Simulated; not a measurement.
# Co6O8, PBE: a self-consistent calculation at fixed positions

Program: an electronic-structure code (development build), plane waves with its own PAW datasets. The cell is strained, with displaced atoms. It was generated, and needn't be a real material.

## Input

Lengths are in Å, energies in eV and positions fractional. Keys for the starting density, mixing and convergence are left out.

```yaml
crystal:
  lattice:
    - [0.016098, 4.086135, 4.121093]
    - [4.148273, -0.120959, 4.25815]
    - [3.898674, 3.973593, 0.128641]
  atoms:
    - { symbol: Co, position: [0.134734, 0.099269, 0.096291] }
    - { symbol: Co, position: [0.900329, 0.8485, 0.84805] }
    - { symbol: Co, position: [0.490571, 0.501276, 0.490281] }
    - { symbol: Co, position: [0.01137, 0.485778, 0.508515] }
    - { symbol: Co, position: [0.494978, 0.528518, 0.989363] }
    - { symbol: Co, position: [0.50388, 0.955758, 0.502231] }
    - { symbol: O, position: [0.277716, 0.278084, 0.235868] }
    - { symbol: O, position: [0.296466, 0.710008, 0.789837] }
    - { symbol: O, position: [0.249997, 0.305536, 0.735056] }
    - { symbol: O, position: [0.738389, 0.290797, 0.728638] }
    - { symbol: O, position: [0.747999, 0.21982, 0.283096] }
    - { symbol: O, position: [0.732041, 0.760325, 0.698461] }
    - { symbol: O, position: [0.258656, 0.719381, 0.251176] }
    - { symbol: O, position: [0.749499, 0.774745, 0.266524] }
kpoints:
  mp_grid: { grid: [4, 4, 4], shift: [0.5, 0.5, 0.0] }
magnetization:
  spin_polarized: false
scf:
  occupations: { method: fermi_dirac }
  lower_state_search: "off"
hamiltonian:
  pseudopotentials: { kind: paw }
  xc: pbe
basis:
  ecutwfc: 420
```

## Result

- Free energy: -35285.5198 eV per cell, -2520.3943 eV per atom (its zero depends on the PAW datasets)
- Energy extrapolated to zero smearing: -35285.2663 eV per cell
- Valence electrons: 150
- k-points at the start of the run: 32
- Spin: not polarised

Electrons near each atom are the smooth valence density's integral over a sphere (radii in Å: Co 1.39, O 0.95). The spheres may overlap, only waves up to 11 Å⁻¹ are summed, and the values aren't ionic charges.

| Atom | Electrons |
|---|---|
| Co 1 | 17.52 |
| Co 2 | 16.85 |
| Co 3 | 17.44 |
| Co 4 | 17.54 |
| Co 5 | 18.45 |
| Co 6 | 18.16 |
| O 7 | 5.61 |
| O 8 | 5.86 |
| O 9 | 5.76 |
| O 10 | 5.61 |
| O 11 | 5.61 |
| O 12 | 5.79 |
| O 13 | 5.75 |
| O 14 | 5.73 |

Long-wave Fourier components of the smooth valence density, as its integral over the cell times exp(-iG·r), in electrons:

| h k l | d, Å | Re | Im |
|---|---|---|---|
| 0 1 0 | 4.903 | -13.6 | 9.16 |
| 1 1 1 | 4.710 | 15.6 | -4.26 |
| 1 0 0 | 4.688 | -11.5 | -4.07 |
| 0 0 1 | 4.514 | -11.5 | 4.25 |
| 1 1 0 | 4.119 | 2.06 | -0.42 |
| 1 0 1 | 4.085 | 1.30 | -4.47 |
| 0 1 1 | 4.004 | 0.38 | -3.83 |
| 1 2 1 | 2.969 | -24.0 | 3.66 |
| 1 -1 0 | 2.946 | 24.9 | 8.14 |
| 2 1 1 | 2.902 | -25.5 | -4.54 |
| 0 1 -1 | 2.899 | 24.8 | 3.97 |
| 1 0 -1 | 2.782 | 23.0 | -9.49 |
| 1 1 2 | 2.781 | -22.5 | -7.11 |
| 1 2 0 | 2.535 | -34.7 | -5.62 |

This state isn't known to be the ground state.
